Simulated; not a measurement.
# Pb4O2F2Cl2, a composed functional: a self-consistent calculation at fixed positions

Program: an electronic-structure code (development build), plane waves with its own PAW datasets. The cell matches entry 9012904 of the Crystallography Open Database, at 1.020 times its volume per atom.

## Input

Lengths are in Å, energies in eV and positions fractional. Keys for the starting density, mixing and convergence are left out.

```yaml
crystal:
  lattice:
    - [-5.766792, 0.0, 0.0]
    - [0.0, -5.766792, 0.0]
    - [0.0, 2.883396, 6.321197]
  atoms:
    - { symbol: Pb, position: [0.7771, 0.89635, 0.2927] }
    - { symbol: Pb, position: [0.2229, 0.39635, 0.2927] }
    - { symbol: Pb, position: [0.7771, 0.60365, 0.7073] }
    - { symbol: Pb, position: [0.2229, 0.10365, 0.7073] }
    - { symbol: O, position: [0.0, 0.25, 0.5] }
    - { symbol: O, position: [0.0, 0.75, 0.5] }
    - { symbol: F, position: [0.5, 0.25, 0.5] }
    - { symbol: F, position: [0.5, 0.75, 0.5] }
    - { symbol: Cl, position: [0.7742, 0.25, 0.0] }
    - { symbol: Cl, position: [0.2258, 0.75, 0.0] }
kpoints:
  mp_grid: { grid: [3, 4, 3], shift: [0.5, 0.0, 0.0] }
magnetization:
  spin_polarized: false
scf:
  occupations: { method: gaussian, width: 0.0666 }
  lower_state_search: "off"
hamiltonian:
  pseudopotentials: { kind: paw }
  xc: { exchange: r2scan, correlation: pbesol }
basis:
  ecutwfc: 500
```

## Result

- Free energy: -52684.3090 eV per cell, -5268.4309 eV per atom (its zero depends on the PAW datasets)
- Energy extrapolated to zero smearing: -52684.3090 eV per cell
- Valence electrons: 96
- k-points at the start of the run: 14
- Spin: not polarised

Electrons near each atom are the smooth valence density's integral over a sphere (radii in Å: Pb 1.40, O 0.95, F 0.96, Cl 1.28). The spheres may overlap, only waves up to 11 Å⁻¹ are summed, and the values aren't ionic charges.

| Atom | Electrons |
|---|---|
| Pb 1 | 11.81 |
| Pb 2 | 11.81 |
| Pb 3 | 11.81 |
| Pb 4 | 11.81 |
| O 5 | 5.68 |
| O 6 | 5.68 |
| F 7 | 6.73 |
| F 8 | 6.73 |
| Cl 9 | 6.21 |
| Cl 10 | 6.21 |

Long-wave Fourier components of the smooth valence density, as its integral over the cell times exp(-iG·r), in electrons:

| h k l | d, Å | Re | Im |
|---|---|---|---|
| 0 0 1 | 6.321 | -24.9 | 0.00 |
| 1 0 0 | 5.767 | 7.50 | 0.00 |
| 1 0 1 | 4.260 | 1.62 | 0.00 |
| 1 0 -1 | 4.260 | 1.62 | 0.00 |
| 1 1 0 | 3.881 | -12.8 | 0.00 |
| 1 1 -1 | 3.881 | -12.8 | 0.00 |
| 1 -1 0 | 3.881 | 12.8 | 0.00 |
| 1 -1 1 | 3.881 | 12.8 | 0.00 |
| 0 0 2 | 3.161 | 1.26 | 0.00 |
| 1 1 1 | 2.930 | 33.3 | 0.00 |
| 1 1 -2 | 2.930 | 33.3 | 0.00 |
| 1 -1 2 | 2.930 | -33.3 | 0.00 |
| 1 -1 -1 | 2.930 | -33.3 | 0.00 |
| 0 2 -1 | 2.883 | -15.7 | 0.00 |

This state isn't known to be the ground state.
